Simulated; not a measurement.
# K2F2, PBE: a self-consistent calculation at fixed positions

Program: an electronic-structure code (development build), plane waves with its own PAW datasets. The cell is strained, with displaced atoms. It was generated, and needn't be a real material.

## Input

Lengths are in Å, energies in eV and positions fractional. Keys for the starting density, mixing and convergence are left out.

```yaml
crystal:
  lattice:
    - [-2.627586, 5.393711, 2.676976]
    - [2.690045, 0.028734, 2.681968]
    - [2.658556, 2.682229, 0.060223]
  atoms:
    - { symbol: K, position: [0.975763, 0.00375, 0.053984] }
    - { symbol: K, position: [0.514839, 0.452451, 0.960183] }
    - { symbol: F, position: [0.287839, 0.755306, 0.441657] }
    - { symbol: F, position: [0.755011, 0.24012, 0.500117] }
kpoints:
  mp_grid: { grid: [3, 6, 6], shift: [0.5, 0.5, 0.5] }
magnetization:
  spin_polarized: false
scf:
  occupations: { method: fermi_dirac }
  lower_state_search: "off"
hamiltonian:
  pseudopotentials: { kind: paw }
  xc: pbe
basis:
  ecutwfc: 420
```

## Result

- Free energy: -4697.3130 eV per cell, -1174.3282 eV per atom (its zero depends on the PAW datasets)
- Energy extrapolated to zero smearing: -4697.3130 eV per cell
- Valence electrons: 32
- k-points at the start of the run: 54
- Spin: not polarised

Electrons near each atom are the smooth valence density's integral over a sphere (radii in Å: K 1.40, F 0.96). The spheres may overlap, only waves up to 11 Å⁻¹ are summed, and the values aren't ionic charges.

| Atom | Electrons |
|---|---|
| K 1 | 7.89 |
| K 2 | 7.92 |
| F 3 | 6.68 |
| F 4 | 6.71 |

Long-wave Fourier components of the smooth valence density, as its integral over the cell times exp(-iG·r), in electrons:

| h k l | d, Å | Re | Im |
|---|---|---|---|
| 1 0 0 | 6.147 | -1.49 | 1.99 |
| 0 1 1 | 3.234 | 1.99 | -4.42 |
| 0 1 0 | 3.202 | 0.78 | -1.69 |
| 1 0 1 | 3.202 | -0.97 | -1.88 |
| 1 1 1 | 3.122 | -1.52 | 0.50 |
| 1 -1 0 | 3.078 | -1.27 | 0.60 |
| 2 0 0 | 3.073 | -0.64 | 3.53 |
| 0 0 1 | 3.029 | -1.06 | -2.44 |
| 2 0 1 | 2.682 | 19.5 | -0.78 |
| 1 -1 -1 | 2.658 | 17.1 | -3.77 |
| 1 1 0 | 2.650 | 19.0 | 0.25 |
| 2 1 1 | 2.481 | 0.93 | -1.74 |
| 2 -1 0 | 2.450 | 1.71 | 2.78 |
| 1 0 -1 | 2.402 | 2.32 | 2.37 |

This state isn't known to be the ground state.
